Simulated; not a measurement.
# O4V4, r2SCAN: a self-consistent calculation at fixed positions

Program: an electronic-structure code (development build), plane waves with its own PAW datasets. The cell is a slab in vacuum. It was generated, and needn't be a real material.

## Input

Lengths are in Å, energies in eV and positions fractional. Keys for the starting density, mixing and convergence are left out.

```yaml
crystal:
  lattice:
    - [2.933906, 0.0, 0.0]
    - [0.018121, -4.127937, 0.0]
    - [0.0, 0.0, 21.34725056]
  atoms:
    - { symbol: O, position: [0.229748, 0.760004, 0.39880003] }
    - { symbol: O, position: [0.807644, 0.178967, 0.47011065] }
    - { symbol: O, position: [0.271304, 0.714107, 0.51582625] }
    - { symbol: O, position: [0.720131, 0.29216, 0.60182226] }
    - { symbol: V, position: [0.231733, 0.210066, 0.39817774], spin: 2.0 }
    - { symbol: V, position: [0.812453, 0.741961, 0.46833426], spin: 2.0 }
    - { symbol: V, position: [0.216392, 0.201106, 0.54445138], spin: 2.0 }
    - { symbol: V, position: [0.749587, 0.740961, 0.60026609], spin: 2.0 }
kpoints:
  mp_grid: { grid: [6, 4, 1], shift: [0.0, 0.0, 0.0] }
magnetization:
  spin_polarized: true
scf:
  occupations: { method: fermi_dirac }
hamiltonian:
  pseudopotentials: { kind: paw }
  xc: r2scan
efield:
  axis: 3
  dipole_correction: true
  amplitude: 0.107
basis:
  ecutwfc: 500
```

## Result

- Free energy: -13944.0370 eV per cell, -1743.0046 eV per atom (its zero depends on the PAW datasets)
- Energy extrapolated to zero smearing: -13943.9667 eV per cell
- Valence electrons: 76
- k-points at the start of the run: 14
- Spin: collinear
- Total spin moment of the cell: about -0.4 μB

Electrons near each atom are the smooth valence density's integral over a sphere (radii in Å: O 0.95, V 1.40). The spheres may overlap, only waves up to 11 Å⁻¹ are summed, and the values aren't ionic charges. The spin moments are the program's own, from other spheres that don't overlap.

| Atom | Electrons | Spin moment, μB |
|---|---|---|
| O 1 | 5.78 | 0.03 |
| O 2 | 5.92 | -0.01 |
| O 3 | 5.99 | 0.03 |
| O 4 | 5.83 | -0.03 |
| V 5 | 12.51 | -1.83 |
| V 6 | 14.16 | 1.18 |
| V 7 | 12.97 | -1.47 |
| V 8 | 12.44 | 1.72 |

Long-wave Fourier components of the smooth valence density, as its integral over the cell times exp(-iG·r), in electrons:

| h k l | d, Å | Re | Im |
|---|---|---|---|
| 0 0 1 | 21.347 | -67.0 | 0.38 |
| 0 0 2 | 10.674 | 43.9 | -0.72 |
| 0 0 3 | 7.116 | -16.3 | 0.90 |
| 0 0 4 | 5.337 | -5.80 | -0.75 |
| 0 0 5 | 4.269 | 15.9 | 0.19 |
| 0 1 0 | 4.128 | 4.58 | 1.32 |
| 0 1 1 | 4.053 | -6.41 | -3.86 |
| 0 1 -1 | 4.053 | -2.03 | 0.85 |
| 0 1 2 | 3.850 | 5.78 | 5.63 |
| 0 1 -2 | 3.850 | 0.74 | -1.58 |
| 0 1 3 | 3.571 | -2.12 | -5.91 |
| 0 1 -3 | 3.571 | -1.84 | 0.48 |
| 0 0 6 | 3.558 | -13.7 | 0.75 |
| 0 1 4 | 3.265 | -3.65 | 4.80 |

This state isn't known to be the ground state.
